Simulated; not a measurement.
# Al2S2Os3, LDA: a self-consistent calculation at fixed positions

Program: an electronic-structure code (development build), plane waves with its own PAW datasets. The cell is a known structure type with other elements put in, at an estimated volume. It was generated, and needn't be a real material.

## Input

Lengths are in Å, energies in eV and positions fractional. Keys for the starting density, mixing and convergence are left out.

```yaml
crystal:
  lattice:
    - [5.14960372, 0.0, 0.0]
    - [2.52169565, 4.48993191, 0.0]
    - [2.52169565, 1.47591784, 4.24041822]
  atoms:
    - { symbol: Al, position: [0.5, 0.5, 0.5] }
    - { symbol: S, position: [0.215, 0.215, 0.215] }
    - { symbol: S, position: [0.785, 0.785, 0.785] }
    - { symbol: Al, position: [0.0, 0.0, 0.0] }
    - { symbol: Os, position: [0.0, 0.5, 0.5] }
    - { symbol: Os, position: [0.5, 0.0, 0.5] }
    - { symbol: Os, position: [0.5, 0.5, 0.0] }
kpoints:
  mp_grid: { grid: [4, 4, 4], shift: [0.5, 0.5, 0.5] }
magnetization:
  spin_polarized: false
scf:
  occupations: { method: fermi_dirac }
  lower_state_search: "off"
hamiltonian:
  pseudopotentials: { kind: paw }
  xc: lda
basis:
  ecutwfc: 420
```

## Result

- Free energy: -36118.6174 eV per cell, -5159.8025 eV per atom (its zero depends on the PAW datasets)
- Energy extrapolated to zero smearing: -36118.5188 eV per cell
- Valence electrons: 66
- k-points at the start of the run: 10
- Spin: not polarised

Electrons near each atom are the smooth valence density's integral over a sphere (radii in Å: Al 1.40, S 1.32, Os 1.40). The spheres may overlap, only waves up to 11 Å⁻¹ are summed, and the values aren't ionic charges.

| Atom | Electrons |
|---|---|
| Al 1 | 2.50 |
| S 2 | 6.44 |
| S 3 | 6.44 |
| Al 4 | 2.48 |
| Os 5 | 15.90 |
| Os 6 | 15.90 |
| Os 7 | 15.90 |

Long-wave Fourier components of the smooth valence density, as its integral over the cell times exp(-iG·r), in electrons:

| h k l | d, Å | Re | Im |
|---|---|---|---|
| 0 1 0 | 4.240 | -10.2 | 0.00 |
| 1 0 0 | 4.240 | -10.2 | 0.00 |
| 0 0 1 | 4.240 | -10.2 | 0.00 |
| 1 1 1 | 4.183 | 30.7 | 0.00 |
| 0 1 1 | 3.660 | -15.0 | 0.00 |
| 1 0 1 | 3.660 | -15.0 | 0.00 |
| 1 1 0 | 3.660 | -15.0 | 0.00 |
| 1 -1 0 | 2.601 | -3.52 | 0.00 |
| 0 1 -1 | 2.601 | -3.52 | 0.00 |
| 1 0 -1 | 2.601 | -3.52 | 0.00 |
| 1 2 1 | 2.575 | -4.84 | 0.00 |
| 1 1 2 | 2.575 | -4.84 | 0.00 |
| 2 1 1 | 2.575 | -4.84 | 0.00 |
| 1 -1 -1 | 2.217 | 19.0 | 0.00 |

This state isn't known to be the ground state.
